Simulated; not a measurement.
# Os3Hf3, PBE: a self-consistent calculation at fixed positions

Program: an electronic-structure code (development build), plane waves with its own PAW datasets. The cell is a slab in vacuum. It was generated, and needn't be a real material.

## Input

Lengths are in Å, energies in eV and positions fractional. Keys for the starting density, mixing and convergence are left out.

```yaml
crystal:
  lattice:
    - [3.309076, 0.0, 0.0]
    - [0.058181, -3.311416, 0.0]
    - [0.0, 0.0, 18.709458]
  atoms:
    - { symbol: Os, position: [0.519047, 0.431065, 0.0449] }
    - { symbol: Os, position: [0.501561, 0.505497, 0.212181] }
    - { symbol: Os, position: [0.463331, 0.496418, 0.37885] }
    - { symbol: Hf, position: [0.036103, 0.992575, 0.128627] }
    - { symbol: Hf, position: [0.026058, 0.958313, 0.305183] }
    - { symbol: Hf, position: [0.002884, 0.990719, 0.473617] }
kpoints:
  mp_grid: { grid: [5, 5, 1], shift: [0.5, 0.0, 0.0] }
magnetization:
  spin_polarized: false
scf:
  occupations: { method: fermi_dirac }
  lower_state_search: "off"
hamiltonian:
  pseudopotentials: { kind: paw }
  xc: pbe
basis:
  ecutwfc: 420
```

## Result

- Free energy: -81315.9668 eV per cell, -13552.6611 eV per atom (its zero depends on the PAW datasets)
- Energy extrapolated to zero smearing: -81315.8720 eV per cell
- Valence electrons: 126
- k-points at the start of the run: 13
- Spin: not polarised

Electrons near each atom are the smooth valence density's integral over a sphere (radii in Å: Os 1.40, Hf 1.40). The spheres may overlap, only waves up to 11 Å⁻¹ are summed, and the values aren't ionic charges.

| Atom | Electrons |
|---|---|
| Os 1 | 14.59 |
| Os 2 | 14.85 |
| Os 3 | 14.96 |
| Hf 4 | 24.21 |
| Hf 5 | 24.31 |
| Hf 6 | 23.83 |

Long-wave Fourier components of the smooth valence density, as its integral over the cell times exp(-iG·r), in electrons:

| h k l | d, Å | Re | Im |
|---|---|---|---|
| 0 0 1 | 18.709 | -8.85 | -77.5 |
| 0 0 2 | 9.355 | 3.21 | -0.76 |
| 0 0 3 | 6.237 | -8.67 | -25.2 |
| 0 0 4 | 4.677 | -0.56 | -5.87 |
| 0 0 5 | 3.742 | -24.5 | -4.35 |
| 0 1 0 | 3.311 | 25.6 | 2.71 |
| 1 0 0 | 3.309 | 25.1 | -8.62 |
| 0 1 1 | 3.261 | -10.6 | -19.8 |
| 0 1 -1 | 3.261 | -19.2 | 8.26 |
| 1 0 1 | 3.258 | -23.3 | -12.7 |
| 1 0 -1 | 3.258 | -9.25 | 15.3 |
| 0 1 2 | 3.122 | -0.95 | -7.67 |
| 0 1 -2 | 3.122 | 7.68 | -4.86 |
| 1 0 2 | 3.119 | 3.35 | 2.83 |

This state isn't known to be the ground state.
